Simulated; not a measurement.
# N2As, HSE06 with spin-orbit coupling: a self-consistent calculation at fixed positions

Program: an electronic-structure code (development build), plane waves with its own PAW datasets. The cell is a known structure type with other elements put in, at an estimated volume. It was generated, and needn't be a real material.

## Input

Lengths are in Å, energies in eV and positions fractional. Keys for the starting density, mixing and convergence are left out.

```yaml
crystal:
  lattice:
    - [0.0, 2.615802, 2.615802]
    - [2.615802, 0.0, 2.615802]
    - [2.615802, 2.615802, 0.0]
  atoms:
    - { symbol: "N", position: [0.25, 0.25, 0.25] }
    - { symbol: "N", position: [0.75, 0.75, 0.75] }
    - { symbol: As, position: [0.0, 0.0, 0.0] }
kpoints:
  mp_grid: { grid: [4, 4, 4], shift: [0, 0, 0] }
magnetization:
  noncollinear: true
  spin_orbit: true
scf:
  occupations: { method: fermi_dirac, width: 0.0333 }
hamiltonian:
  pseudopotentials: { kind: paw_fr }
  xc: hse06
basis:
  ecutwfc: 420
```

## Result

The hybrid ran on the mesh above. Its free energy and density were then corrected to a 6×6×6 mesh, by adding the change that a PBE run showed between the two meshes.

- Free energy: -5616.8141 eV per cell, -1872.2714 eV per atom (its zero depends on the PAW datasets)
- Valence electrons: 25
- k-points at the start of the run: 8
- Spin: spinor wavefunctions, with every site's spin moment under 0.01 μB

Electrons near each atom are the smooth valence density's integral over a sphere (radii in Å: N 1.02, As 1.40). The spheres may overlap, only waves up to 11 Å⁻¹ are summed, and the values aren't ionic charges.

| Atom | Electrons |
|---|---|
| N 1 | 4.52 |
| N 2 | 4.52 |
| As 3 | 13.90 |

Long-wave Fourier components of the smooth valence density, as its integral over the cell times exp(-iG·r), in electrons:

| h k l | d, Å | Re | Im |
|---|---|---|---|
| 0 0 1 | 3.021 | 9.91 | 0.00 |
| 0 1 0 | 3.021 | 9.91 | 0.00 |
| 1 0 0 | 3.021 | 9.91 | 0.00 |
| 1 1 1 | 3.021 | 9.91 | 0.00 |
| 0 1 1 | 2.616 | 3.15 | 0.00 |
| 1 0 1 | 2.616 | 3.15 | 0.00 |
| 1 1 0 | 2.616 | 3.15 | 0.00 |
| 1 2 1 | 1.850 | 9.96 | 0.00 |
| 2 1 1 | 1.850 | 9.96 | 0.00 |
| 0 1 -1 | 1.850 | 9.96 | 0.00 |
| 1 0 -1 | 1.850 | 9.96 | 0.00 |
| 1 1 2 | 1.850 | 9.96 | 0.00 |
| 1 -1 0 | 1.850 | 9.96 | 0.00 |
| 0 1 2 | 1.577 | 5.44 | 0.00 |

A later search on this cell and these settings reached a lower state, so the state above isn't the ground state.
